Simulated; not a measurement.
# Ba4Pd4, PBE: a self-consistent calculation at fixed positions

Program: an electronic-structure code (development build), plane waves with its own PAW datasets. The cell is a slab in vacuum. It was generated, and needn't be a real material.

## Input

Lengths are in Å, energies in eV and positions fractional. Keys for the starting density, mixing and convergence are left out.

```yaml
crystal:
  lattice:
    - [6.875873, 0.0, 0.0]
    - [1.327549, 9.127416, 0.0]
    - [0.0, 0.0, 28.856813]
  atoms:
    - { symbol: Ba, position: [0.856743, 0.299441, 0.138167] }
    - { symbol: Ba, position: [0.103099, 0.084224, 0.44249] }
    - { symbol: Ba, position: [0.303673, 0.59797, 0.055774] }
    - { symbol: Ba, position: [0.547395, 0.425461, 0.361254] }
    - { symbol: Pd, position: [0.220847, 0.873799, 0.245489] }
    - { symbol: Pd, position: [0.448576, 0.657766, 0.557273] }
    - { symbol: Pd, position: [0.705772, 0.85766, 0.243931] }
    - { symbol: Pd, position: [0.946105, 0.693202, 0.548338] }
kpoints:
  mp_grid: { grid: [3, 2, 1], shift: [0.5, 0.0, 0.0] }
magnetization:
  spin_polarized: false
scf:
  occupations: { method: fermi_dirac }
  lower_state_search: "off"
hamiltonian:
  pseudopotentials: { kind: paw }
  xc: pbe
basis:
  ecutwfc: 420
```

## Result

- Free energy: -51673.5152 eV per cell, -6459.1894 eV per atom (its zero depends on the PAW datasets)
- Energy extrapolated to zero smearing: -51673.1421 eV per cell
- Valence electrons: 112
- k-points at the start of the run: 4
- Spin: not polarised

Electrons near each atom are the smooth valence density's integral over a sphere (radii in Å: Ba 1.40, Pd 1.40). The spheres may overlap, only waves up to 11 Å⁻¹ are summed, and the values aren't ionic charges.

| Atom | Electrons |
|---|---|
| Ba 1 | 7.23 |
| Ba 2 | 7.22 |
| Ba 3 | 7.24 |
| Ba 4 | 7.22 |
| Pd 5 | 16.90 |
| Pd 6 | 16.89 |
| Pd 7 | 16.89 |
| Pd 8 | 16.90 |

Long-wave Fourier components of the smooth valence density, as the integral over the cell of the density times exp(-iG·r), in electrons:

| h k l | d, Å | Re | Im |
|---|---|---|---|
| 0 0 1 | 28.857 | -32.7 | -46.0 |
| 0 0 2 | 14.428 | 3.27 | -24.2 |
| 0 0 3 | 9.619 | -21.9 | 39.6 |
| 0 1 0 | 9.127 | -2.32 | 45.0 |
| 0 1 1 | 8.703 | 12.3 | -42.7 |
| 0 1 -1 | 8.703 | -1.78 | -1.72 |
| 0 1 2 | 7.714 | -10.8 | 13.0 |
| 0 1 -2 | 7.714 | -54.5 | -11.6 |
| 0 0 4 | 7.214 | 28.7 | -27.9 |
| 1 0 0 | 6.804 | -0.63 | -3.55 |
| 1 0 1 | 6.623 | 1.31 | 1.14 |
| 1 0 -1 | 6.623 | -2.49 | -1.54 |
| 0 1 3 | 6.621 | -57.9 | 2.10 |
| 0 1 -3 | 6.621 | 50.1 | -25.4 |

This state isn't known to be the ground state.
